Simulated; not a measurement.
# Cl, a composed functional: a self-consistent calculation at fixed positions

Program: an electronic-structure code (development build), plane waves with its own PAW datasets. The system is an isolated atom, molecule or cluster in a periodic box.

## Input

Lengths are in Å, energies in eV and positions fractional. Keys for the starting density, mixing and convergence are left out.

```yaml
crystal:
  lattice:
    - [8.934325, 0.0, 0.0]
    - [0.0, 11.76641, 0.0]
    - [0.0, 0.0, 8.286096]
  atoms:
    - { symbol: Cl, position: [0.825802, 0.053454, 0.326336] }
kpoints:
  mp_grid: { grid: [1, 1, 1], shift: [0.0, 0.0, 0.0] }
magnetization:
  spin_polarized: false
scf:
  occupations: { method: gaussian, width: 0.0882 }
  lower_state_search: "off"
hamiltonian:
  pseudopotentials: { kind: paw }
  xc: { exchange: r2scan, correlation: pbesol }
basis:
  ecutwfc: 500
```

## Result

- Free energy: -1084.5059 eV per cell, -1084.5059 eV per atom (its zero depends on the PAW datasets)
- Energy extrapolated to zero smearing: -1084.4592 eV per cell
- Valence electrons: 7
- k-points at the start of the run: 1
- Spin: not polarised

Electrons near each atom are the smooth valence density's integral over a sphere (radii in Å: Cl 1.28). The spheres may overlap, only waves up to 11 Å⁻¹ are summed, and the values aren't ionic charges.

| Atom | Electrons |
|---|---|
| Cl 1 | 5.85 |

Long-wave Fourier components of the smooth valence density, as its integral over the cell times exp(-iG·r), in electrons:

| h k l | d, Å | Re | Im |
|---|---|---|---|
| 0 1 0 | 11.766 | 6.29 | -2.20 |
| 1 0 0 | 8.934 | 2.95 | 5.72 |
| 0 0 1 | 8.286 | -2.93 | -5.64 |
| 1 1 0 | 7.115 | 4.45 | 4.22 |
| 1 -1 0 | 7.115 | 0.86 | 6.07 |
| 0 1 1 | 6.775 | -4.41 | -4.15 |
| 0 1 -1 | 6.775 | -0.87 | 5.99 |
| 1 0 1 | 6.075 | 3.37 | -4.78 |
| 1 0 -1 | 6.075 | -5.84 | -0.02 |
| 0 2 0 | 5.883 | 4.52 | -3.59 |
| 1 1 1 | 5.398 | 1.54 | -5.36 |
| 1 1 -1 | 5.398 | -5.27 | 1.82 |
| 1 -1 1 | 5.398 | 4.54 | -3.24 |
| 1 -1 -1 | 5.398 | -5.26 | -1.85 |

This state isn't known to be the ground state.
